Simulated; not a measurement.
# K2Sn2Cl2, r2SCAN: a self-consistent calculation at fixed positions

Program: an electronic-structure code (development build), plane waves with its own PAW datasets. The cell is a known structure type with other elements put in, then strained and with its atoms displaced. It was generated, and needn't be a real material.

## Input

Lengths are in Å, energies in eV and positions fractional. Keys for the starting density, mixing and convergence are left out.

```yaml
crystal:
  lattice:
    - [2.228409, 3.743057, 0.00947]
    - [-2.210098, 3.732485, 0.098277]
    - [-0.268281, 0.187924, 12.514423]
  atoms:
    - { symbol: K, position: [0.330568, 0.339731, 0.705012] }
    - { symbol: K, position: [0.669683, 0.645788, 0.205816] }
    - { symbol: Sn, position: [0.986806, 0.008466, 0.99974] }
    - { symbol: Sn, position: [0.990117, 0.018789, 0.492505] }
    - { symbol: Cl, position: [0.33805, 0.317405, 0.391694] }
    - { symbol: Cl, position: [0.671049, 0.674073, 0.892463] }
kpoints:
  mp_grid: { grid: [5, 5, 2], shift: [0.5, 0.5, 0.0] }
magnetization:
  spin_polarized: false
scf:
  occupations: { method: fermi_dirac, width: 0.0482 }
  lower_state_search: "off"
hamiltonian:
  pseudopotentials: { kind: paw }
  xc: r2scan
basis:
  ecutwfc: 500
```

## Result

- Free energy: -17331.7110 eV per cell, -2888.6185 eV per atom (its zero depends on the PAW datasets)
- Energy extrapolated to zero smearing: -17331.7101 eV per cell
- Valence electrons: 60
- k-points at the start of the run: 26
- Spin: not polarised

Electrons near each atom are the smooth valence density's integral over a sphere (radii in Å: K 1.40, Sn 1.40, Cl 1.28). The spheres may overlap, only waves up to 11 Å⁻¹ are summed, and the values aren't ionic charges.

| Atom | Electrons |
|---|---|
| K 1 | 7.81 |
| K 2 | 7.82 |
| Sn 3 | 12.02 |
| Sn 4 | 12.04 |
| Cl 5 | 6.21 |
| Cl 6 | 6.20 |

Long-wave Fourier components of the smooth valence density, as its integral over the cell times exp(-iG·r), in electrons:

| h k l | d, Å | Re | Im |
|---|---|---|---|
| 0 0 1 | 12.502 | 0.00 | -0.65 |
| 0 0 2 | 6.251 | 13.9 | 4.79 |
| 0 0 3 | 4.168 | 0.22 | -1.27 |
| 1 0 0 | 3.824 | 8.84 | 1.53 |
| 0 1 0 | 3.805 | 8.32 | -2.06 |
| 1 1 0 | 3.736 | 8.77 | -0.47 |
| 0 1 1 | 3.692 | 3.97 | 9.22 |
| 1 0 -1 | 3.678 | -4.92 | 9.13 |
| 1 0 1 | 3.636 | 5.11 | 8.52 |
| 1 1 1 | 3.609 | -5.30 | -8.43 |
| 0 1 -1 | 3.590 | -4.27 | 9.30 |
| 1 1 -1 | 3.551 | 5.45 | -6.61 |
| 0 1 2 | 3.326 | 22.0 | -0.44 |
| 1 0 -2 | 3.292 | 21.2 | 1.48 |

This state isn't known to be the ground state.
